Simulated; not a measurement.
# Br2MnOTe4, r2SCAN +U: a self-consistent calculation at fixed positions

Program: an electronic-structure code (development build), plane waves with its own PAW datasets. The cell is a known structure type with other elements put in, then strained and with its atoms displaced. It was generated, and needn't be a real material.

## Input

Lengths are in Å, energies in eV and positions fractional. Keys for the starting density, mixing and convergence are left out.

```yaml
crystal:
  lattice:
    - [-4.250173, 4.147256, 3.45962]
    - [4.318111, -4.066963, 3.444931]
    - [4.064799, 3.88159, -3.364161]
  atoms:
    - { symbol: Br, position: [0.492336, 0.993864, 0.486379], spin: 0.0 }
    - { symbol: Br, position: [0.019823, 0.507139, 0.501254], spin: 0.0 }
    - { symbol: Mn, position: [0.500641, 0.494604, 0.011241], spin: 4.5 }
    - { symbol: O, position: [0.031978, 0.011588, 0.027169], spin: 0.0 }
    - { symbol: Te, position: [0.413929, 0.426153, 0.344937], spin: 0.0 }
    - { symbol: Te, position: [0.567975, 0.923374, 0.025822], spin: 0.0 }
    - { symbol: Te, position: [0.040911, 0.047838, 0.606729], spin: 0.0 }
    - { symbol: Te, position: [0.937644, 0.577273, 0.992965], spin: 0.0 }
kpoints:
  mp_grid: { grid: [4, 4, 3], shift: [0.5, 0.5, 0.0] }
magnetization:
  spin_polarized: true
scf:
  occupations: { method: methfessel_paxton, width: 0.0103 }
hamiltonian:
  pseudopotentials: { kind: paw }
  xc: r2scan
  hubbard:
    projectors: all-electron-ortho-atomic
    sites: [{ species: Mn, l: d, u: 2.33, j: 0.54 }]
basis:
  ecutwfc: 500
```

## Result

- Free energy: -38031.4480 eV per cell, -4753.9310 eV per atom (its zero depends on the PAW datasets)
- Energy extrapolated to zero smearing: -38031.4480 eV per cell
- Valence electrons: 99
- k-points at the start of the run: 24
- Spin: collinear
- Total spin moment of the cell: about 3.5 μB

Electrons near each atom are the smooth valence density's integral over a sphere (radii in Å: Br 1.40, Mn 1.40, O 0.95, Te 1.40). The spheres may overlap, only waves up to 11 Å⁻¹ are summed, and the values aren't ionic charges. The spin moments are the program's own, from other spheres that don't overlap.

| Atom | Electrons | Spin moment, μB |
|---|---|---|
| Br 1 | 5.94 | -0.12 |
| Br 2 | 5.94 | -0.17 |
| Mn 3 | 13.97 | 4.23 |
| O 4 | 5.29 | 0.42 |
| Te 5 | 13.91 | -0.25 |
| Te 6 | 13.84 | -0.36 |
| Te 7 | 13.81 | 0.34 |
| Te 8 | 13.81 | -0.38 |

Eigenvalues of the Hubbard occupation matrices (spin up; spin down):

- Mn 3 3d: 0.97 0.97 0.99 0.99 0.99; 0.03 0.04 0.08 0.11 0.14

Long-wave Fourier components of the smooth valence density, as its integral over the cell times exp(-iG·r), in electrons:

| h k l | d, Å | Re | Im |
|---|---|---|---|
| 1 -1 0 | 5.929 | 17.7 | 1.08 |
| 0 0 1 | 5.665 | 16.2 | -6.63 |
| 0 1 0 | 5.380 | -6.71 | 2.05 |
| 1 0 0 | 5.295 | -6.02 | -1.60 |
| 1 0 -1 | 5.274 | -7.89 | -3.50 |
| 0 1 -1 | 5.170 | -8.96 | 2.54 |
| 1 -1 -1 | 4.188 | -6.57 | 0.77 |
| 1 -1 1 | 4.011 | -2.18 | -4.99 |
| 1 1 -1 | 3.451 | -18.3 | -2.24 |
| 1 -2 0 | 3.327 | -5.70 | 27.6 |
| 2 -1 -1 | 3.308 | -5.43 | -28.3 |
| 2 -1 0 | 3.268 | -5.32 | -27.2 |
| 0 1 1 | 3.262 | -10.0 | 24.3 |
| 1 -2 1 | 3.232 | -5.89 | 29.1 |

This state isn't known to be the ground state.
